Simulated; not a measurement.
# Ir, a composed functional: a self-consistent calculation at fixed positions

Program: an electronic-structure code (development build), plane waves with its own PAW datasets. The system is an isolated atom, molecule or cluster in a periodic box.

## Input

Lengths are in Å, energies in eV and positions fractional. Keys for the starting density, mixing and convergence are left out.

```yaml
crystal:
  lattice:
    - [8.82681, 0.0, 0.0]
    - [0.0, 8.434359, 0.0]
    - [0.0, 0.0, 8.775407]
  atoms:
    - { symbol: Ir, position: [0.5, 0.5, 0.5], spin: 3.0 }
kpoints:
  mp_grid: { grid: [1, 1, 1], shift: [0.0, 0.0, 0.0] }
magnetization:
  spin_polarized: true
scf:
  occupations: { method: fermi_dirac, width: 0.0386 }
hamiltonian:
  pseudopotentials: { kind: paw }
  xc:
    exchange: { pbe: { weight: 1.0, kappa: 0.835, mu: 0.1678 } }
    correlation: pbe
basis:
  ecutwfc: 420
```

## Result

- Free energy: -11847.6673 eV per cell, -11847.6673 eV per atom (its zero depends on the PAW datasets)
- Energy extrapolated to zero smearing: -11847.6542 eV per cell
- Valence electrons: 17
- k-points at the start of the run: 1 (the crystal's symmetry wasn't imposed)
- Spin: collinear
- Total spin moment of the cell: about 3.0 μB

Electrons near each atom are the smooth valence density's integral over a sphere (radii in Å: Ir 1.40). The spheres may overlap, only waves up to 11 Å⁻¹ are summed, and the values aren't ionic charges. The spin moments are the program's own, from other spheres that don't overlap.

| Atom | Electrons | Spin moment, μB |
|---|---|---|
| Ir 1 | 15.27 | 3.00 |

Long-wave Fourier components of the smooth valence density, as its integral over the cell times exp(-iG·r), in electrons:

| h k l | d, Å | Re | Im |
|---|---|---|---|
| 1 0 0 | 8.827 | -15.8 | 0.00 |
| 0 0 1 | 8.775 | -15.8 | 0.00 |
| 0 1 0 | 8.434 | -15.7 | 0.00 |
| 1 0 1 | 6.223 | 14.8 | 0.00 |
| 1 0 -1 | 6.223 | 14.7 | 0.00 |
| 1 1 0 | 6.098 | 14.6 | 0.00 |
| 1 -1 0 | 6.098 | 14.7 | 0.00 |
| 0 1 1 | 6.081 | 14.7 | 0.00 |
| 0 1 -1 | 6.081 | 14.6 | 0.00 |
| 1 1 1 | 5.008 | -13.8 | 0.00 |
| 1 1 -1 | 5.008 | -13.6 | 0.00 |
| 1 -1 1 | 5.008 | -13.8 | 0.00 |
| 1 -1 -1 | 5.008 | -13.8 | 0.00 |
| 2 0 0 | 4.413 | 13.0 | 0.00 |

This state isn't known to be the ground state.
